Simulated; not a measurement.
# Mo2N2, r2SCAN: a self-consistent calculation at fixed positions

Program: an electronic-structure code (development build), plane waves with its own PAW datasets. The cell is a known structure type with other elements put in, at an estimated volume. It was generated, and needn't be a real material.

## Input

Lengths are in Å, energies in eV and positions fractional. Keys for the starting density, mixing and convergence are left out.

```yaml
crystal:
  lattice:
    - [4.33205175, 2.16602588, 2.16602588]
    - [2.16602588, 4.33205175, 2.16602588]
    - [2.16602588, 2.16602588, 4.33205175]
  atoms:
    - { symbol: Mo, position: [0.0, 0.0, 0.0], spin: 3.0 }
    - { symbol: Mo, position: [0.5, 0.5, 0.5], spin: 3.0 }
    - { symbol: "N", position: [0.25, 0.25, 0.25] }
    - { symbol: "N", position: [0.75, 0.75, 0.75] }
kpoints:
  mp_grid: { grid: [7, 7, 7], shift: [0.5, 0.5, 0.5] }
magnetization:
  spin_polarized: true
scf:
  occupations: { method: fermi_dirac }
hamiltonian:
  pseudopotentials: { kind: paw }
  xc: r2scan
basis:
  ecutwfc: 500
```

## Result

- Free energy: -10705.2307 eV per cell, -2676.3077 eV per atom (its zero depends on the PAW datasets)
- Energy extrapolated to zero smearing: -10705.1823 eV per cell
- Valence electrons: 38
- k-points at the start of the run: 44
- Spin: collinear, with every site's spin moment under 0.01 μB

Electrons near each atom are the smooth valence density's integral over a sphere (radii in Å: Mo 1.40, N 1.02). The spheres may overlap, only waves up to 11 Å⁻¹ are summed, and the values aren't ionic charges.

| Atom | Electrons |
|---|---|
| Mo 1 | 13.02 |
| Mo 2 | 13.02 |
| N 3 | 5.12 |
| N 4 | 5.12 |

Long-wave Fourier components of the smooth valence density, as the integral over the cell of the density times exp(-iG·r), in electrons:

| h k l | d, Å | Re | Im |
|---|---|---|---|
| 2 2 2 | 2.501 | 6.69 | 0.00 |
| 0 1 1 | 2.501 | 6.69 | 0.00 |
| 1 0 1 | 2.501 | 6.69 | 0.00 |
| 1 1 0 | 2.501 | 6.69 | 0.00 |
| 1 2 1 | 2.166 | 14.7 | 0.00 |
| 1 1 2 | 2.166 | 14.7 | 0.00 |
| 2 1 1 | 2.166 | 14.7 | 0.00 |
| 2 3 3 | 1.532 | 6.90 | 0.00 |
| 3 2 3 | 1.532 | 6.90 | 0.00 |
| 3 3 2 | 1.532 | 6.90 | 0.00 |
| 0 1 -1 | 1.532 | 6.90 | 0.00 |
| 1 -1 0 | 1.532 | 6.90 | 0.00 |
| 1 0 -1 | 1.532 | 6.90 | 0.00 |
| 3 4 3 | 1.306 | 1.38 | 0.00 |

This state isn't known to be the ground state.
